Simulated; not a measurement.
# KMo6S8, PBE: a self-consistent calculation at fixed positions

Program: an electronic-structure code (development build), plane waves with its own PAW datasets. The cell is a known structure type with other elements put in, then strained and with its atoms displaced. It was generated, and needn't be a real material.

## Input

Lengths are in Å, energies in eV and positions fractional. Keys for the starting density, mixing and convergence are left out.

```yaml
crystal:
  lattice:
    - [6.758118, -0.033084, -0.040232]
    - [0.197632, 6.76612, 0.00115]
    - [0.099982, 0.148033, 6.820148]
  atoms:
    - { symbol: K, position: [0.996188, 0.999, 0.994016] }
    - { symbol: Mo, position: [0.245659, 0.564298, 0.424597] }
    - { symbol: Mo, position: [0.765788, 0.422538, 0.58887] }
    - { symbol: Mo, position: [0.420058, 0.231255, 0.56121] }
    - { symbol: Mo, position: [0.582884, 0.764701, 0.444573] }
    - { symbol: Mo, position: [0.564641, 0.411764, 0.225511] }
    - { symbol: Mo, position: [0.447794, 0.581335, 0.763408] }
    - { symbol: S, position: [0.123665, 0.381354, 0.747099] }
    - { symbol: S, position: [0.870563, 0.601591, 0.27204] }
    - { symbol: S, position: [0.258352, 0.250606, 0.255236] }
    - { symbol: S, position: [0.756241, 0.749305, 0.746392] }
    - { symbol: S, position: [0.38785, 0.743377, 0.126444] }
    - { symbol: S, position: [0.605073, 0.261665, 0.874887] }
    - { symbol: S, position: [0.739817, 0.115138, 0.384873] }
    - { symbol: S, position: [0.266736, 0.87511, 0.614244] }
kpoints:
  mp_grid: { grid: [3, 3, 3], shift: [0.5, 0.0, 0.5] }
magnetization:
  spin_polarized: false
scf:
  occupations: { method: fermi_dirac }
  lower_state_search: "off"
hamiltonian:
  pseudopotentials: { kind: paw }
  xc: pbe
basis:
  ecutwfc: 420
```

## Result

- Free energy: -38501.7410 eV per cell, -2566.7827 eV per atom (its zero depends on the PAW datasets)
- Energy extrapolated to zero smearing: -38501.5833 eV per cell
- Valence electrons: 141
- k-points at the start of the run: 14
- Spin: not polarised

Electrons near each atom are the smooth valence density's integral over a sphere (radii in Å: K 1.40, Mo 1.40, S 1.32). The spheres may overlap, only waves up to 11 Å⁻¹ are summed, and the values aren't ionic charges.

| Atom | Electrons |
|---|---|
| K 1 | 7.85 |
| Mo 2 | 12.78 |
| Mo 3 | 12.76 |
| Mo 4 | 12.81 |
| Mo 5 | 12.81 |
| Mo 6 | 12.74 |
| Mo 7 | 12.83 |
| S 8 | 5.33 |
| S 9 | 5.39 |
| S 10 | 5.52 |
| S 11 | 5.49 |
| S 12 | 5.34 |
| S 13 | 5.45 |
| S 14 | 5.38 |
| S 15 | 5.41 |

Long-wave Fourier components of the smooth valence density, as its integral over the cell times exp(-iG·r), in electrons:

| h k l | d, Å | Re | Im |
|---|---|---|---|
| 0 0 1 | 6.821 | -35.2 | 1.72 |
| 0 1 0 | 6.765 | -33.9 | -1.46 |
| 1 0 0 | 6.756 | -36.6 | 1.17 |
| 0 1 1 | 4.857 | 15.6 | -0.92 |
| 1 1 0 | 4.839 | 17.8 | -0.31 |
| 1 0 1 | 4.819 | 16.5 | 0.67 |
| 1 0 -1 | 4.781 | 16.3 | 0.06 |
| 0 1 -1 | 4.751 | 14.6 | -0.03 |
| 1 -1 0 | 4.724 | 14.9 | -0.29 |
| 1 1 1 | 3.988 | 18.8 | 0.35 |
| 1 1 -1 | 3.907 | 7.38 | -0.19 |
| 1 -1 -1 | 3.901 | 9.25 | -1.82 |
| 1 -1 1 | 3.866 | 8.82 | -0.81 |
| 0 0 2 | 3.410 | -1.16 | -1.19 |

This state isn't known to be the ground state.
